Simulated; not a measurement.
# Ni4CeAg, PBE +U: a self-consistent calculation at fixed positions

Program: an electronic-structure code (development build), plane waves with its own PAW datasets. The cell is a known structure type with other elements put in, then strained and with its atoms displaced. It was generated, and needn't be a real material.

## Input

Lengths are in Å, energies in eV and positions fractional. Keys for the starting density, mixing and convergence are left out.

```yaml
crystal:
  lattice:
    - [0.047057, 3.549963, 3.494964]
    - [3.525385, -0.007017, 3.549037]
    - [3.5358, 3.614451, -0.017432]
  atoms:
    - { symbol: Ni, position: [0.637622, 0.557593, 0.632586], spin: 2.0 }
    - { symbol: Ni, position: [0.137146, 0.626667, 0.637617], spin: -2.0 }
    - { symbol: Ni, position: [0.646025, 0.582587, 0.152559], spin: 2.0 }
    - { symbol: Ni, position: [0.645785, 0.145581, 0.614654], spin: -2.0 }
    - { symbol: Ce, position: [0.264706, 0.204073, 0.276499], spin: 1.0 }
    - { symbol: Ag, position: [0.997469, 0.039286, 0.050548], spin: 0.0 }
kpoints:
  mp_grid: { grid: [5, 5, 5], shift: [0.5, 0.0, 0.5] }
magnetization:
  spin_polarized: true
scf:
  occupations: { method: fermi_dirac, width: 0.0612 }
hamiltonian:
  pseudopotentials: { kind: paw }
  xc: pbe
  hubbard:
    projectors: all-electron-ortho-atomic
    sites:
      - { species: Ce, l: f, u_eff: 3.78 }
      - { species: Ni, l: d, u_eff: 4.6 }
basis:
  ecutwfc: 420
```

## Result

- Free energy: -37515.9442 eV per cell, -6252.6574 eV per atom (its zero depends on the PAW datasets)
- Energy extrapolated to zero smearing: -37515.9328 eV per cell
- Valence electrons: 103
- k-points at the start of the run: 63
- Spin: collinear
- Total spin moment of the cell: about -0.8 μB

Electrons near each atom are the smooth valence density's integral over a sphere (radii in Å: Ni 1.38, Ce 1.40, Ag 1.40). The spheres may overlap, only waves up to 11 Å⁻¹ are summed, and the values aren't ionic charges. The spin moments are the program's own, from other spheres that don't overlap.

| Atom | Electrons | Spin moment, μB |
|---|---|---|
| Ni 1 | 17.94 | -0.75 |
| Ni 2 | 17.75 | -0.83 |
| Ni 3 | 17.96 | -0.03 |
| Ni 4 | 18.11 | -0.40 |
| Ce 5 | 9.50 | 0.98 |
| Ag 6 | 18.22 | 0.00 |

Long-wave Fourier components of the smooth valence density, as its integral over the cell times exp(-iG·r), in electrons:

| h k l | d, Å | Re | Im |
|---|---|---|---|
| 0 0 1 | 4.123 | -9.87 | 8.99 |
| 0 1 0 | 4.108 | -12.5 | 1.47 |
| 1 1 1 | 4.097 | -16.8 | -15.3 |
| 1 0 0 | 4.025 | -4.32 | 17.8 |
| 1 0 1 | 3.585 | 11.6 | -3.34 |
| 1 1 0 | 3.530 | 19.9 | -3.98 |
| 0 1 1 | 3.507 | 9.68 | -7.02 |
| 0 1 -1 | 2.541 | 13.9 | 5.83 |
| 1 1 2 | 2.527 | 10.4 | -13.9 |
| 1 2 1 | 2.501 | 13.7 | -10.3 |
| 2 1 1 | 2.490 | 12.3 | -11.4 |
| 1 -1 0 | 2.486 | 10.8 | -8.26 |
| 1 0 -1 | 2.475 | 12.9 | 0.42 |
| 1 0 2 | 2.174 | 26.7 | 8.41 |

This state isn't known to be the ground state. An open f shell has many self-consistent states, and a run often ends in a higher one.
